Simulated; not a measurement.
# K2NaAlF6, a composed functional: a self-consistent calculation at fixed positions

Program: an electronic-structure code (development build), plane waves with its own PAW datasets. The cell is a known structure type with other elements put in, at an estimated volume, with no exact symmetry. It was generated, and needn't be a real material.

## Input

Lengths are in Å, energies in eV and positions fractional. Keys for the starting density, mixing and convergence are left out.

```yaml
crystal:
  lattice:
    - [0.00841611, 4.01735042, 4.01184499]
    - [4.0040708, 0.00933585, 4.01092625]
    - [4.00129953, 4.01366041, 0.01210612]
  atoms:
    - { symbol: K, position: [0.217004, 0.259584, 0.312554] }
    - { symbol: K, position: [0.780178, 0.72504, 0.730172] }
    - { symbol: Na, position: [0.529592, 0.524472, 0.442197] }
    - { symbol: Al, position: [0.011942, 0.995898, 0.014181] }
    - { symbol: F, position: [0.802936, 0.235754, 0.220573] }
    - { symbol: F, position: [0.208876, 0.812532, 0.24052] }
    - { symbol: F, position: [0.222076, 0.755083, 0.813992] }
    - { symbol: F, position: [0.771697, 0.234059, 0.772682] }
    - { symbol: F, position: [0.23314, 0.213962, 0.78048] }
    - { symbol: F, position: [0.740928, 0.77266, 0.281958] }
kpoints:
  mp_grid: { grid: [4, 4, 4], shift: [0.5, 0.5, 0.5] }
magnetization:
  spin_polarized: false
scf:
  occupations: { method: fermi_dirac }
  lower_state_search: "off"
hamiltonian:
  pseudopotentials: { kind: paw }
  xc: { exchange: r2scan, correlation: pbe }
basis:
  ecutwfc: 500
```

## Result

- Free energy: -9989.1200 eV per cell, -998.9120 eV per atom (its zero depends on the PAW datasets)
- Energy extrapolated to zero smearing: -9989.1200 eV per cell
- Valence electrons: 72
- k-points at the start of the run: 32
- Spin: not polarised

Electrons near each atom are the smooth valence density's integral over a sphere (radii in Å: K 1.40, Na 1.40, Al 1.40, F 0.96). The spheres may overlap, only waves up to 11 Å⁻¹ are summed, and the values aren't ionic charges.

| Atom | Electrons |
|---|---|
| K 1 | 7.87 |
| K 2 | 7.87 |
| Na 3 | 8.89 |
| Al 4 | 4.80 |
| F 5 | 6.84 |
| F 6 | 6.86 |
| F 7 | 6.82 |
| F 8 | 6.79 |
| F 9 | 6.84 |
| F 10 | 6.82 |

Long-wave Fourier components of the smooth valence density, as the integral over the cell of the density times exp(-iG·r), in electrons:

| h k l | d, Å | Re | Im |
|---|---|---|---|
| 1 1 1 | 4.636 | 0.51 | -0.98 |
| 1 0 0 | 4.623 | 2.45 | 1.30 |
| 0 1 0 | 4.622 | -1.51 | 0.75 |
| 0 0 1 | 4.617 | -4.38 | -2.77 |
| 1 0 1 | 4.011 | 8.53 | -1.30 |
| 1 1 0 | 4.005 | 7.97 | -6.42 |
| 0 1 1 | 3.998 | 9.11 | -0.79 |
| 2 1 1 | 2.839 | 5.74 | -3.75 |
| 1 2 1 | 2.834 | 5.66 | -2.35 |
| 1 1 2 | 2.834 | 4.88 | 2.18 |
| 1 -1 0 | 2.830 | 6.84 | -1.12 |
| 0 1 -1 | 2.829 | 5.24 | -1.50 |
| 1 0 -1 | 2.826 | 5.45 | -4.36 |
| 2 1 2 | 2.421 | -7.39 | -1.44 |

This state isn't known to be the ground state.
